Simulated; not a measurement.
# Ba2Pd2Li2, r2SCAN with spin-orbit coupling: a self-consistent calculation at fixed positions

Program: an electronic-structure code (development build), plane waves with its own PAW datasets. The cell is a known structure type with other elements put in, at an estimated volume. It was generated, and needn't be a real material.

## Input

Lengths are in Å, energies in eV and positions fractional. Keys for the starting density, mixing and convergence are left out.

```yaml
crystal:
  lattice:
    - [4.564623, 0.0, 0.0]
    - [-2.282312, 3.953084, 0.0]
    - [0.0, 0.0, 8.400129]
  atoms:
    - { symbol: Ba, position: [0.0, 0.0, 0.0] }
    - { symbol: Ba, position: [0.0, 0.0, 0.5] }
    - { symbol: Pd, position: [0.6667, 0.3333, 0.25], spin: 1, spin_axis: [0.65537, -0.10268, -0.74829] }
    - { symbol: Pd, position: [0.3334, 0.6667, 0.75], spin: 1, spin_axis: [0.65537, -0.10268, -0.74829] }
    - { symbol: Li, position: [0.3333, 0.6667, 0.25] }
    - { symbol: Li, position: [0.6666, 0.3333, 0.75] }
kpoints:
  mp_grid: { grid: [5, 5, 2], shift: [0.0, 0.0, 0.0] }
magnetization:
  noncollinear: true
  spin_orbit: true
scf:
  occupations: { method: gaussian, width: 0.1497 }
hamiltonian:
  pseudopotentials: { kind: paw_fr }
  xc: r2scan
basis:
  ecutwfc: 500
```

## Result

- Free energy: -26271.3783 eV per cell, -4378.5631 eV per atom (its zero depends on the PAW datasets)
- Energy extrapolated to zero smearing: -26271.3600 eV per cell
- Valence electrons: 62
- k-points at the start of the run: 50
- Spin: spinor wavefunctions, with every site's spin moment under 0.01 μB

Electrons near each atom are the smooth valence density's integral over a sphere (radii in Å: Ba 1.40, Pd 1.40, Li 1.40). The spheres may overlap, only waves up to 11 Å⁻¹ are summed, and the values aren't ionic charges.

| Atom | Electrons |
|---|---|
| Ba 1 | 7.38 |
| Ba 2 | 7.38 |
| Pd 3 | 17.29 |
| Pd 4 | 17.29 |
| Li 5 | 2.77 |
| Li 6 | 2.77 |

Long-wave Fourier components of the smooth valence density, as its integral over the cell times exp(-iG·r), in electrons:

| h k l | d, Å | Re | Im |
|---|---|---|---|
| 0 0 2 | 4.200 | -22.4 | 0.00 |
| 0 1 0 | 3.953 | -5.88 | 0.00 |
| 1 -1 0 | 3.953 | -5.89 | 0.00 |
| 1 0 0 | 3.953 | -5.89 | 0.00 |
| 0 1 1 | 3.577 | -19.5 | 0.00 |
| 0 1 -1 | 3.577 | 19.5 | 0.00 |
| 1 -1 1 | 3.577 | -19.5 | 0.01 |
| 1 -1 -1 | 3.577 | 19.5 | -0.01 |
| 1 0 1 | 3.577 | 19.5 | -0.01 |
| 1 0 -1 | 3.577 | -19.5 | 0.01 |
| 0 1 2 | 2.879 | 19.4 | 0.00 |
| 0 1 -2 | 2.879 | 19.4 | 0.00 |
| 1 -1 2 | 2.879 | 19.4 | 0.00 |
| 1 -1 -2 | 2.879 | 19.4 | 0.00 |

This state isn't known to be the ground state.
